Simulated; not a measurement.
# Ni4Pu2, PBE: a self-consistent calculation at fixed positions

Program: an electronic-structure code (development build), plane waves with its own PAW datasets. The cell matches entry 1522812 of the Crystallography Open Database, at 1.024 times its volume per atom.

## Input

Lengths are in Å, energies in eV and positions fractional. Keys for the starting density, mixing and convergence are left out.

```yaml
crystal:
  lattice:
    - [0.0, 3.60887339, 3.60887339]
    - [3.60887339, 0.0, 3.60887339]
    - [3.60887339, 3.60887339, 0.0]
  atoms:
    - { symbol: Ni, position: [0.625, 0.625, 0.625] }
    - { symbol: Ni, position: [0.125, 0.625, 0.625] }
    - { symbol: Ni, position: [0.625, 0.625, 0.125] }
    - { symbol: Ni, position: [0.625, 0.125, 0.625] }
    - { symbol: Pu, position: [0.0, 0.0, 0.0] }
    - { symbol: Pu, position: [0.25, 0.25, 0.25] }
kpoints:
  mp_grid: { grid: [4, 4, 4], shift: [0.0, 0.0, 0.0] }
magnetization:
  spin_polarized: true
scf:
  occupations: { method: fermi_dirac, width: 0.0296 }
hamiltonian:
  pseudopotentials: { kind: paw }
  xc: pbe
basis:
  ecutwfc: 420
```

## Result

- Free energy: -53504.2307 eV per cell, -8917.3718 eV per atom (its zero depends on the PAW datasets)
- Energy extrapolated to zero smearing: -53504.2079 eV per cell
- Valence electrons: 104
- k-points at the start of the run: 8
- Spin: collinear
- Total spin moment of the cell: about 10.6 μB

Electrons near each atom are the smooth valence density's integral over a sphere (radii in Å: Ni 1.38, Pu 1.40). The spheres may overlap, only waves up to 11 Å⁻¹ are summed, and the values aren't ionic charges. The spin moments are the program's own, from other spheres that don't overlap.

| Atom | Electrons | Spin moment, μB |
|---|---|---|
| Ni 1 | 17.75 | -0.05 |
| Ni 2 | 17.75 | -0.05 |
| Ni 3 | 17.75 | -0.05 |
| Ni 4 | 17.75 | -0.05 |
| Pu 5 | 13.42 | 4.86 |
| Pu 6 | 13.42 | 4.86 |

Long-wave Fourier components of the smooth valence density, as the integral over the cell of the density times exp(-iG·r), in electrons:

| h k l | d, Å | Re | Im |
|---|---|---|---|
| 0 0 1 | 4.167 | -11.4 | 11.4 |
| 0 1 0 | 4.167 | -11.4 | 11.4 |
| 1 0 0 | 4.167 | -11.4 | 11.4 |
| 1 1 1 | 4.167 | -11.4 | -11.4 |
| 0 1 -1 | 2.552 | 11.6 | 0.00 |
| 1 0 -1 | 2.552 | 11.6 | 0.00 |
| 1 1 2 | 2.552 | 11.6 | 0.00 |
| 1 2 1 | 2.552 | 11.6 | 0.00 |
| 1 -1 0 | 2.552 | 11.6 | 0.00 |
| 2 1 1 | 2.552 | 11.6 | 0.00 |
| 0 1 2 | 2.176 | 20.1 | 20.1 |
| 0 2 1 | 2.176 | 20.1 | 20.1 |
| 1 0 2 | 2.176 | 20.1 | 20.1 |
| 1 1 -1 | 2.176 | 20.1 | -20.1 |

This state isn't known to be the ground state. An open f shell has many self-consistent states, and a run often ends in a higher one.
